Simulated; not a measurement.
# Pr2Pd2Rb2F6, a composed functional: a self-consistent calculation at fixed positions

Program: an electronic-structure code (development build), plane waves with its own PAW datasets. The cell is a known structure type with other elements put in, at an estimated volume. It was generated, and needn't be a real material.

## Input

Lengths are in Å, energies in eV and positions fractional. Keys for the starting density, mixing and convergence are left out.

```yaml
crystal:
  lattice:
    - [0.0, 4.124604, 0.0]
    - [6.910817, -2.062302, 0.0]
    - [2.012933, 0.0, -7.430363]
  atoms:
    - { symbol: Pr, position: [0.65052, 0.30104, 0.91897] }
    - { symbol: Pr, position: [0.34948, 0.69896, 0.08103] }
    - { symbol: Pd, position: [0.00665, 0.0133, 0.22254] }
    - { symbol: Pd, position: [0.99335, 0.9867, 0.77746] }
    - { symbol: Rb, position: [0.35751, 0.71502, 0.56441] }
    - { symbol: Rb, position: [0.64249, 0.28498, 0.43559] }
    - { symbol: F, position: [0.8322, 0.6644, 0.867] }
    - { symbol: F, position: [0.1678, 0.3356, 0.133] }
    - { symbol: F, position: [0.4938, 0.9876, 0.8011] }
    - { symbol: F, position: [0.5062, 0.0124, 0.1989] }
    - { symbol: F, position: [0.1515, 0.303, 0.7199] }
    - { symbol: F, position: [0.8485, 0.697, 0.2801] }
kpoints:
  mp_grid: { grid: [5, 3, 3], shift: [0.0, 0.5, 0.5] }
magnetization:
  spin_polarized: false
scf:
  occupations: { method: fermi_dirac }
  lower_state_search: "off"
hamiltonian:
  pseudopotentials: { kind: paw }
  xc:
    exchange: { pbe: { weight: 1.0, kappa: 0.468, mu: 0.2432 } }
    correlation: lda
basis:
  ecutwfc: 420
```

## Result

- Free energy: -39615.3328 eV per cell, -3301.2777 eV per atom (its zero depends on the PAW datasets)
- Energy extrapolated to zero smearing: -39614.7973 eV per cell
- Valence electrons: 122
- k-points at the start of the run: 23
- Spin: not polarised

Electrons near each atom are the smooth valence density's integral over a sphere (radii in Å: Pr 1.40, Pd 1.40, Rb 1.40, F 0.96). The spheres may overlap, only waves up to 11 Å⁻¹ are summed, and the values aren't ionic charges.

| Atom | Electrons |
|---|---|
| Pr 1 | 10.47 |
| Pr 2 | 10.47 |
| Pd 3 | 17.53 |
| Pd 4 | 17.53 |
| Rb 5 | 7.50 |
| Rb 6 | 7.50 |
| F 7 | 6.73 |
| F 8 | 6.73 |
| F 9 | 6.78 |
| F 10 | 6.78 |
| F 11 | 6.73 |
| F 12 | 6.73 |

Long-wave Fourier components of the smooth valence density, as its integral over the cell times exp(-iG·r), in electrons:

| h k l | d, Å | Re | Im |
|---|---|---|---|
| 0 0 1 | 7.430 | 21.6 | 0.00 |
| 0 1 0 | 6.670 | 25.0 | 0.00 |
| 0 1 1 | 5.770 | 7.22 | 0.00 |
| 0 1 -1 | 4.422 | -0.47 | 0.00 |
| 1 0 0 | 3.941 | 13.1 | 0.00 |
| 1 -1 0 | 3.941 | 13.1 | 0.00 |
| 0 0 2 | 3.715 | -32.2 | 0.00 |
| 0 1 2 | 3.680 | -30.9 | 0.00 |
| 1 0 1 | 3.598 | 0.81 | 0.00 |
| 1 -1 -1 | 3.598 | 0.81 | 0.00 |
| 0 2 1 | 3.392 | -3.07 | 0.00 |
| 1 0 -1 | 3.375 | 3.10 | 0.00 |
| 1 -1 1 | 3.375 | 3.10 | 0.00 |
| 0 2 0 | 3.335 | 3.07 | 0.00 |

This state isn't known to be the ground state.
